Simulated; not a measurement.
# Se2Eu2, r2SCAN: a self-consistent calculation at fixed positions

Program: an electronic-structure code (development build), plane waves with its own PAW datasets. The cell is strained, with displaced atoms. It was generated, and needn't be a real material.

## Input

Lengths are in Å, energies in eV and positions fractional. Keys for the starting density, mixing and convergence are left out.

```yaml
crystal:
  lattice:
    - [-3.154423, 6.253089, 3.151853]
    - [3.078197, -0.0315, 3.138628]
    - [3.052043, 3.078027, -0.005346]
  atoms:
    - { symbol: Se, position: [0.245988, 0.717515, 0.514287] }
    - { symbol: Se, position: [0.790057, 0.274902, 0.465202] }
    - { symbol: Eu, position: [0.996702, 0.005929, 0.011211] }
    - { symbol: Eu, position: [0.507498, 0.482359, 0.042298] }
kpoints:
  mp_grid: { grid: [3, 5, 5], shift: [0.5, 0.0, 0.0] }
magnetization:
  spin_polarized: false
scf:
  occupations: { method: fermi_dirac, width: 0.1024 }
  lower_state_search: standard
hamiltonian:
  pseudopotentials: { kind: paw }
  xc: r2scan
basis:
  ecutwfc: 500
```

## Result

- Free energy: -28510.3214 eV per cell, -7127.5803 eV per atom (its zero depends on the PAW datasets)
- Energy extrapolated to zero smearing: -28510.1701 eV per cell
- Valence electrons: 66
- k-points at the start of the run: 38
- Spin: not polarised

Electrons near each atom are the smooth valence density's integral over a sphere (radii in Å: Se 1.40, Eu 1.40). The spheres may overlap, only waves up to 11 Å⁻¹ are summed, and the values aren't ionic charges.

| Atom | Electrons |
|---|---|
| Se 1 | 15.11 |
| Se 2 | 15.15 |
| Eu 3 | 14.74 |
| Eu 4 | 14.70 |

Long-wave Fourier components of the smooth valence density, as the integral over the cell of the density times exp(-iG·r), in electrons:

| h k l | d, Å | Re | Im |
|---|---|---|---|
| 1 0 0 | 7.249 | 4.13 | 0.54 |
| 0 1 0 | 3.785 | -4.42 | -1.81 |
| 1 0 1 | 3.731 | 0.95 | 2.94 |
| 0 1 1 | 3.704 | 0.73 | 0.59 |
| 2 0 0 | 3.624 | -0.64 | 4.71 |
| 1 -1 0 | 3.614 | -2.03 | 2.25 |
| 0 0 1 | 3.573 | -2.21 | -5.27 |
| 1 1 1 | 3.565 | -2.07 | -2.59 |
| 1 1 0 | 3.145 | 41.5 | -1.44 |
| 2 0 1 | 3.110 | 41.3 | -7.40 |
| 1 -1 -1 | 3.084 | 41.4 | -2.11 |
| 2 -1 0 | 2.870 | -1.82 | 3.14 |
| 2 1 1 | 2.857 | -6.00 | 2.55 |
| 1 0 -1 | 2.853 | -5.83 | -0.10 |

This state isn't known to be the ground state. Spin polarisation was switched off, and a magnetic state may lie much lower.
